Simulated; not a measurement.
# O6Cr2, BLYP: a self-consistent calculation at fixed positions

Program: an electronic-structure code (development build), plane waves with its own PAW datasets. The cell is strained, with displaced atoms. It was generated, and needn't be a real material.

## Input

Lengths are in Å, energies in eV and positions fractional. Keys for the starting density, mixing and convergence are left out.

```yaml
crystal:
  lattice:
    - [2.52116905, 4.3691147, 0.02218716]
    - [2.30622251, -4.24881798, -0.02145845]
    - [-0.00087387, -0.0292926, -5.80934106]
  atoms:
    - { symbol: O, position: [0.14080224, 0.45358831, 0.75379391] }
    - { symbol: O, position: [0.46074627, 0.1427818, 0.25093322] }
    - { symbol: Cr, position: [0.891733, 0.09639068, 0.74969337] }
    - { symbol: Cr, position: [0.09589548, 0.90376998, 0.25010959] }
    - { symbol: O, position: [0.88269697, 0.88553592, 0.99970108] }
    - { symbol: O, position: [0.88818215, 0.88232374, 0.50605164] }
    - { symbol: O, position: [0.6563055, 0.2069773, 0.7539365] }
    - { symbol: O, position: [0.20542415, 0.66241478, 0.2466484] }
kpoints:
  mp_grid: { grid: [4, 5, 3], shift: [0.0, 0.0, 0.0] }
magnetization:
  spin_polarized: false
scf:
  occupations: { method: fermi_dirac }
  lower_state_search: "off"
hamiltonian:
  pseudopotentials: { kind: paw }
  xc: blyp
basis:
  ecutwfc: 420
```

## Result

- Free energy: -10181.5041 eV per cell, -1272.6880 eV per atom (its zero depends on the PAW datasets)
- Energy extrapolated to zero smearing: -10181.5028 eV per cell
- Valence electrons: 64
- k-points at the start of the run: 31
- Spin: not polarised

Electrons near each atom are the smooth valence density's integral over a sphere (radii in Å: O 0.95, Cr 1.40). The spheres may overlap, only waves up to 11 Å⁻¹ are summed, and the values aren't ionic charges.

| Atom | Electrons |
|---|---|
| O 1 | 5.77 |
| O 2 | 5.66 |
| Cr 3 | 17.10 |
| Cr 4 | 16.58 |
| O 5 | 5.73 |
| O 6 | 5.72 |
| O 7 | 5.73 |
| O 8 | 5.74 |

Long-wave Fourier components of the smooth valence density, as its integral over the cell times exp(-iG·r), in electrons:

| h k l | d, Å | Re | Im |
|---|---|---|---|
| 0 0 1 | 5.809 | 0.33 | 0.24 |
| 1 -1 0 | 4.305 | 3.34 | -0.02 |
| 1 0 0 | 4.300 | 22.1 | 1.65 |
| 0 1 0 | 4.121 | 22.3 | 0.79 |
| 1 -1 -1 | 3.475 | 24.6 | 0.73 |
| 1 0 -1 | 3.464 | 18.0 | -3.37 |
| 1 0 1 | 3.448 | -18.0 | 3.45 |
| 1 -1 1 | 3.442 | -24.9 | 0.02 |
| 0 1 1 | 3.369 | 17.1 | -3.69 |
| 0 1 -1 | 3.353 | -17.3 | 3.48 |
| 0 0 2 | 2.905 | -26.4 | -0.05 |
| 2 -1 0 | 2.522 | 6.18 | 13.3 |
| 1 -1 -2 | 2.419 | 12.7 | 0.24 |
| 1 -2 0 | 2.414 | 5.95 | -13.3 |

This state isn't known to be the ground state.
